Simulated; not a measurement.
# Cu2Te2Cl8, PBE: a self-consistent calculation at fixed positions

Program: an electronic-structure code (development build), plane waves with its own PAW datasets. The cell is a slab in vacuum. It was generated, and needn't be a real material.

## Input

Lengths are in Å, energies in eV and positions fractional. Keys for the starting density, mixing and convergence are left out.

```yaml
crystal:
  lattice:
    - [5.445564, 0.0, 0.0]
    - [0.009297, 5.402466, 0.0]
    - [0.0, 0.0, 19.369945]
  atoms:
    - { symbol: Cu, position: [0.973494, 0.984448, 0.231649] }
    - { symbol: Cu, position: [0.994927, 0.022824, 0.499914] }
    - { symbol: Te, position: [0.988634, 0.464265, 0.11456] }
    - { symbol: Te, position: [0.506673, 0.031255, 0.355414] }
    - { symbol: Cl, position: [0.232757, 0.230743, 0.15719] }
    - { symbol: Cl, position: [0.235347, 0.794614, 0.299331] }
    - { symbol: Cl, position: [0.728744, 0.781346, 0.168262] }
    - { symbol: Cl, position: [0.67739, 0.281427, 0.285612] }
    - { symbol: Cl, position: [0.246729, 0.785147, 0.030466] }
    - { symbol: Cl, position: [0.230176, 0.248465, 0.433025] }
    - { symbol: Cl, position: [0.748135, 0.248412, 0.046609] }
    - { symbol: Cl, position: [0.674215, 0.747491, 0.417471] }
kpoints:
  mp_grid: { grid: [4, 4, 1], shift: [0.0, 0.5, 0.0] }
magnetization:
  spin_polarized: false
scf:
  occupations: { method: fermi_dirac }
  lower_state_search: "off"
hamiltonian:
  pseudopotentials: { kind: paw }
  xc: pbe
basis:
  ecutwfc: 420
```

## Result

- Free energy: -35841.0609 eV per cell, -2986.7551 eV per atom (its zero depends on the PAW datasets)
- Energy extrapolated to zero smearing: -35840.9282 eV per cell
- Valence electrons: 126
- k-points at the start of the run: 8
- Spin: not polarised

Electrons near each atom are the smooth valence density's integral over a sphere (radii in Å: Cu 1.40, Te 1.40, Cl 1.28). The spheres may overlap, only waves up to 11 Å⁻¹ are summed, and the values aren't ionic charges.

| Atom | Electrons |
|---|---|
| Cu 1 | 18.74 |
| Cu 2 | 18.17 |
| Te 3 | 14.56 |
| Te 4 | 14.67 |
| Cl 5 | 6.57 |
| Cl 6 | 6.41 |
| Cl 7 | 6.37 |
| Cl 8 | 6.44 |
| Cl 9 | 6.11 |
| Cl 10 | 6.30 |
| Cl 11 | 6.28 |
| Cl 12 | 6.38 |

Long-wave Fourier components of the smooth valence density, as its integral over the cell times exp(-iG·r), in electrons:

| h k l | d, Å | Re | Im |
|---|---|---|---|
| 0 0 1 | 19.370 | -9.77 | -75.9 |
| 0 0 2 | 9.685 | 1.02 | -4.97 |
| 0 0 3 | 6.457 | -15.1 | -12.7 |
| 1 0 0 | 5.446 | 30.3 | 3.71 |
| 0 1 0 | 5.402 | 37.8 | -6.24 |
| 1 0 1 | 5.242 | 8.85 | -11.2 |
| 1 0 -1 | 5.242 | -0.21 | 13.0 |
| 0 1 1 | 5.204 | -32.3 | -18.9 |
| 0 1 -1 | 5.204 | -27.9 | 22.7 |
| 0 0 4 | 4.843 | 10.8 | -0.73 |
| 1 0 2 | 4.747 | 8.94 | -34.9 |
| 1 0 -2 | 4.747 | 3.88 | 25.4 |
| 0 1 2 | 4.718 | -6.64 | 13.9 |
| 0 1 -2 | 4.718 | -1.56 | -22.5 |

This state isn't known to be the ground state.
